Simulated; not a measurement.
# AlB2Fe2, HSE06: a self-consistent calculation at fixed positions

Program: an electronic-structure code (development build), plane waves with its own PAW datasets. The cell is strained, with displaced atoms. It was generated, and needn't be a real material.

## Input

Lengths are in Å, energies in eV and positions fractional. Keys for the starting density, mixing and convergence are left out.

```yaml
crystal:
  lattice:
    - [2.920004, 0.00441, 0.006787]
    - [1.451669, -5.43119, -0.00378]
    - [-0.006675, -0.003734, -2.889482]
  atoms:
    - { symbol: Al, position: [0.027623, 0.960402, 0.948524] }
    - { symbol: B, position: [0.219762, 0.589586, 0.012136] }
    - { symbol: B, position: [0.800966, 0.427182, 0.956913] }
    - { symbol: Fe, position: [0.380164, 0.281209, 0.519242] }
    - { symbol: Fe, position: [0.5706, 0.718893, 0.51329] }
kpoints:
  mp_grid: { grid: [4, 2, 4], shift: [0, 0, 0] }
magnetization:
  spin_polarized: false
scf:
  occupations: { method: fermi_dirac, width: 0.1333 }
hamiltonian:
  pseudopotentials: { kind: paw }
  xc: hse06
basis:
  ecutwfc: 420
```

## Result

The hybrid ran on the mesh above. Its free energy and density were then corrected to a 6×4×6 mesh, by adding the change that a PBE run showed between the two meshes.

- Free energy: -9805.9661 eV per cell, -1961.1932 eV per atom (its zero depends on the PAW datasets)
- Valence electrons: 41
- k-points at the start of the run: 20
- Spin: not polarised

Electrons near each atom are the smooth valence density's integral over a sphere (radii in Å: Al 1.40, B 1.15, Fe 1.40). The spheres may overlap, only waves up to 11 Å⁻¹ are summed, and the values aren't ionic charges.

| Atom | Electrons |
|---|---|
| Al 1 | 2.80 |
| B 2 | 3.59 |
| B 3 | 3.39 |
| Fe 4 | 16.25 |
| Fe 5 | 16.75 |

Long-wave Fourier components of the smooth valence density, as its integral over the cell times exp(-iG·r), in electrons:

| h k l | d, Å | Re | Im |
|---|---|---|---|
| 0 1 0 | 5.433 | -7.88 | 0.74 |
| 0 0 1 | 2.889 | -19.5 | 2.79 |
| 1 0 0 | 2.822 | -17.1 | -3.02 |
| 1 1 0 | 2.818 | -7.47 | -1.42 |
| 0 2 0 | 2.717 | -18.5 | 0.01 |
| 0 1 1 | 2.554 | 2.90 | -0.39 |
| 0 1 -1 | 2.548 | 1.84 | 0.66 |
| 1 -1 0 | 2.277 | 12.1 | 2.12 |
| 1 2 0 | 2.270 | 17.2 | 3.08 |
| 1 0 -1 | 2.024 | 13.7 | 3.47 |
| 1 1 -1 | 2.021 | 6.61 | 1.78 |
| 1 0 1 | 2.014 | 14.0 | 0.68 |
| 1 1 1 | 2.014 | 6.62 | 0.31 |
| 0 2 1 | 1.982 | 15.4 | -1.70 |

This state isn't known to be the ground state.
